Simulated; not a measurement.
# InAg2Y, LDA with spin-orbit coupling: a self-consistent calculation at fixed positions

Program: an electronic-structure code (development build), plane waves with its own PAW datasets. The cell is a known structure type with other elements put in, at an estimated volume. It was generated, and needn't be a real material.

## Input

Lengths are in Å, energies in eV and positions fractional. Keys for the starting density, mixing and convergence are left out.

```yaml
crystal:
  lattice:
    - [0.0, 3.481912, 3.481912]
    - [3.481912, 0.0, 3.481912]
    - [3.481912, 3.481912, 0.0]
  atoms:
    - { symbol: In, position: [0.5, 0.5, 0.5] }
    - { symbol: Ag, position: [0.25, 0.25, 0.25] }
    - { symbol: Ag, position: [0.75, 0.75, 0.75] }
    - { symbol: "Y", position: [0.0, 0.0, 0.0] }
kpoints:
  mp_grid: { grid: [5, 5, 5], shift: [0.0, 0.0, 0.0] }
magnetization:
  noncollinear: true
  spin_orbit: true
scf:
  occupations: { method: fermi_dirac }
hamiltonian:
  pseudopotentials: { kind: paw_fr }
  xc: lda
basis:
  ecutwfc: 420
```

## Result

- Free energy: -24127.7929 eV per cell, -6031.9482 eV per atom (its zero depends on the PAW datasets)
- Energy extrapolated to zero smearing: -24127.7699 eV per cell
- Valence electrons: 62
- k-points at the start of the run: 10
- Spin: spinor wavefunctions, with every site's spin moment under 0.01 μB

Electrons near each atom are the smooth valence density's integral over a sphere (radii in Å: In 1.40, Ag 1.40, Y 1.40). The spheres may overlap, only waves up to 11 Å⁻¹ are summed, and the values aren't ionic charges.

| Atom | Electrons |
|---|---|
| In 1 | 11.50 |
| Ag 2 | 18.13 |
| Ag 3 | 18.13 |
| Y 4 | 8.88 |

Long-wave Fourier components of the smooth valence density, as the integral over the cell of the density times exp(-iG·r), in electrons:

| h k l | d, Å | Re | Im |
|---|---|---|---|
| 0 1 0 | 4.021 | -2.45 | 0.00 |
| 1 0 0 | 4.021 | -2.45 | 0.00 |
| 0 0 1 | 4.021 | -2.45 | 0.00 |
| 1 1 1 | 4.021 | -2.45 | 0.00 |
| 0 1 1 | 3.482 | -13.2 | 0.00 |
| 1 0 1 | 3.482 | -13.2 | 0.00 |
| 1 1 0 | 3.482 | -13.2 | 0.00 |
| 0 1 -1 | 2.462 | 31.4 | 0.00 |
| 1 0 -1 | 2.462 | 31.4 | 0.00 |
| 1 -1 0 | 2.462 | 31.4 | 0.00 |
| 1 2 1 | 2.462 | 31.4 | 0.00 |
| 2 1 1 | 2.462 | 31.4 | 0.00 |
| 1 1 2 | 2.462 | 31.4 | 0.00 |
| 1 -1 1 | 2.100 | -1.91 | 0.00 |

This state isn't known to be the ground state.
